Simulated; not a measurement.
# F6LiPb, a composed functional: a self-consistent calculation at fixed positions

Program: an electronic-structure code (development build), plane waves with its own PAW datasets. The cell is a known structure type with other elements put in, at an estimated volume. It was generated, and needn't be a real material.

## Input

Lengths are in Å, energies in eV and positions fractional. Keys for the starting density, mixing and convergence are left out.

```yaml
crystal:
  lattice:
    - [4.652814, 0.0, 0.0]
    - [-0.55333, 4.619796, 0.0]
    - [-0.55333, -0.623561, 4.577519]
  atoms:
    - { symbol: F, position: [0.272, 0.272, 0.861] }
    - { symbol: F, position: [0.861, 0.272, 0.272] }
    - { symbol: F, position: [0.272, 0.861, 0.272] }
    - { symbol: F, position: [0.728, 0.728, 0.139] }
    - { symbol: F, position: [0.728, 0.139, 0.728] }
    - { symbol: F, position: [0.139, 0.728, 0.728] }
    - { symbol: Li, position: [0.5, 0.5, 0.5] }
    - { symbol: Pb, position: [0.0, 0.0, 0.0] }
kpoints:
  mp_grid: { grid: [4, 4, 4], shift: [0.5, 0.5, 0.5] }
magnetization:
  spin_polarized: false
scf:
  occupations: { method: gaussian, width: 0.2478 }
  lower_state_search: "off"
hamiltonian:
  pseudopotentials: { kind: paw }
  xc: { exchange: { rpw86: 0.57, rpbe: 0.43 }, correlation: lyp }
basis:
  ecutwfc: 420
```

## Result

- Free energy: -17030.0832 eV per cell, -2128.7604 eV per atom (its zero depends on the PAW datasets)
- Energy extrapolated to zero smearing: -17029.9819 eV per cell
- Valence electrons: 59
- k-points at the start of the run: 10
- Spin: not polarised

Electrons near each atom are the smooth valence density's integral over a sphere (radii in Å: F 0.96, Li 1.40, Pb 1.40). The spheres may overlap, only waves up to 11 Å⁻¹ are summed, and the values aren't ionic charges.

| Atom | Electrons |
|---|---|
| F 1 | 6.72 |
| F 2 | 6.72 |
| F 3 | 6.72 |
| F 4 | 6.72 |
| F 5 | 6.72 |
| F 6 | 6.72 |
| Li 7 | 2.30 |
| Pb 8 | 13.35 |

Long-wave Fourier components of the smooth valence density, as its integral over the cell times exp(-iG·r), in electrons:

| h k l | d, Å | Re | Im |
|---|---|---|---|
| 0 0 1 | 4.577 | 12.5 | 0.00 |
| 0 1 0 | 4.577 | 12.5 | 0.00 |
| 1 0 0 | 4.577 | 12.5 | 0.00 |
| 0 1 -1 | 3.480 | 2.01 | 0.00 |
| 1 -1 0 | 3.480 | 2.01 | 0.00 |
| 1 0 -1 | 3.480 | 2.01 | 0.00 |
| 0 1 1 | 3.038 | 13.4 | 0.00 |
| 1 0 1 | 3.038 | 13.4 | 0.00 |
| 1 1 0 | 3.038 | 13.4 | 0.00 |
| 1 1 -1 | 2.770 | 14.3 | 0.00 |
| 1 -1 1 | 2.770 | 14.3 | 0.00 |
| 1 -1 -1 | 2.770 | 14.3 | 0.00 |
| 1 1 1 | 2.345 | -18.9 | 0.00 |
| 0 0 2 | 2.289 | -12.0 | 0.00 |

This state isn't known to be the ground state.
